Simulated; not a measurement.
# As4Se6S, PBE: a self-consistent calculation at fixed positions

Program: an electronic-structure code (development build), plane waves with its own PAW datasets. The cell is a crystal's, with a point defect. It was generated, and needn't be a real material.

## Input

Lengths are in Å, energies in eV and positions fractional. Keys for the starting density, mixing and convergence are left out.

```yaml
crystal:
  lattice:
    - [-0.079557, 3.885081, -0.04797]
    - [7.069686, -2.084612, 0.017694]
    - [0.871553, 0.100218, -9.729174]
  atoms:
    - { symbol: As, position: [0.133353, 0.409539, 0.818484] }
    - { symbol: As, position: [0.809303, 0.630344, 0.134684] }
    - { symbol: As, position: [0.705218, 0.187945, 0.565675] }
    - { symbol: As, position: [0.414635, 0.78019, 0.453351] }
    - { symbol: Se, position: [0.015064, 0.051754, 0.707645] }
    - { symbol: Se, position: [0.010056, 0.9408, 0.253695] }
    - { symbol: Se, position: [0.796429, 0.594131, 0.668138] }
    - { symbol: Se, position: [0.273322, 0.464226, 0.345979] }
    - { symbol: Se, position: [0.350906, 0.741705, 0.971629] }
    - { symbol: Se, position: [0.652163, 0.245943, 0.037057] }
    - { symbol: S, position: [0.607201, 0.23758, 0.278091] }
kpoints:
  mp_grid: { grid: [5, 3, 2], shift: [0.5, 0.0, 0.0] }
magnetization:
  spin_polarized: false
scf:
  occupations: { method: fermi_dirac }
  lower_state_search: "off"
hamiltonian:
  pseudopotentials: { kind: paw }
  xc: pbe
total_charge: -2
basis:
  ecutwfc: 420
```

## Result

- Free energy: -53121.0663 eV per cell, -4829.1878 eV per atom (its zero depends on the PAW datasets)
- Energy extrapolated to zero smearing: -53120.9596 eV per cell
- Valence electrons: 164
- k-points at the start of the run: 16
- Spin: not polarised

Electrons near each atom are the smooth valence density's integral over a sphere (radii in Å: As 1.40, Se 1.40, S 1.32). The spheres may overlap, only waves up to 11 Å⁻¹ are summed, and the values aren't ionic charges.

| Atom | Electrons |
|---|---|
| As 1 | 13.77 |
| As 2 | 13.92 |
| As 3 | 14.02 |
| As 4 | 13.77 |
| Se 5 | 15.10 |
| Se 6 | 14.91 |
| Se 7 | 14.92 |
| Se 8 | 14.99 |
| Se 9 | 14.98 |
| Se 10 | 14.97 |
| S 11 | 5.32 |

Long-wave Fourier components of the smooth valence density, as its integral over the cell times exp(-iG·r), in electrons:

| h k l | d, Å | Re | Im |
|---|---|---|---|
| 0 0 1 | 9.726 | -2.94 | -2.20 |
| 0 1 0 | 6.997 | -12.0 | 3.83 |
| 0 1 1 | 5.941 | 3.64 | 0.29 |
| 0 1 -1 | 5.450 | -19.7 | 3.77 |
| 0 0 2 | 4.863 | -6.92 | -10.3 |
| 0 1 2 | 4.175 | -4.22 | -4.42 |
| 0 1 -2 | 3.833 | 2.81 | 15.0 |
| 1 -1 0 | 3.782 | -6.77 | 6.41 |
| 1 0 0 | 3.700 | 7.83 | 7.21 |
| 1 -1 -1 | 3.526 | 2.67 | -6.15 |
| 1 -1 1 | 3.524 | -15.5 | -15.5 |
| 1 0 1 | 3.514 | -3.95 | 12.0 |
| 0 2 0 | 3.498 | -7.46 | -11.9 |
| 1 0 -1 | 3.405 | 4.36 | -11.6 |

This state isn't known to be the ground state.
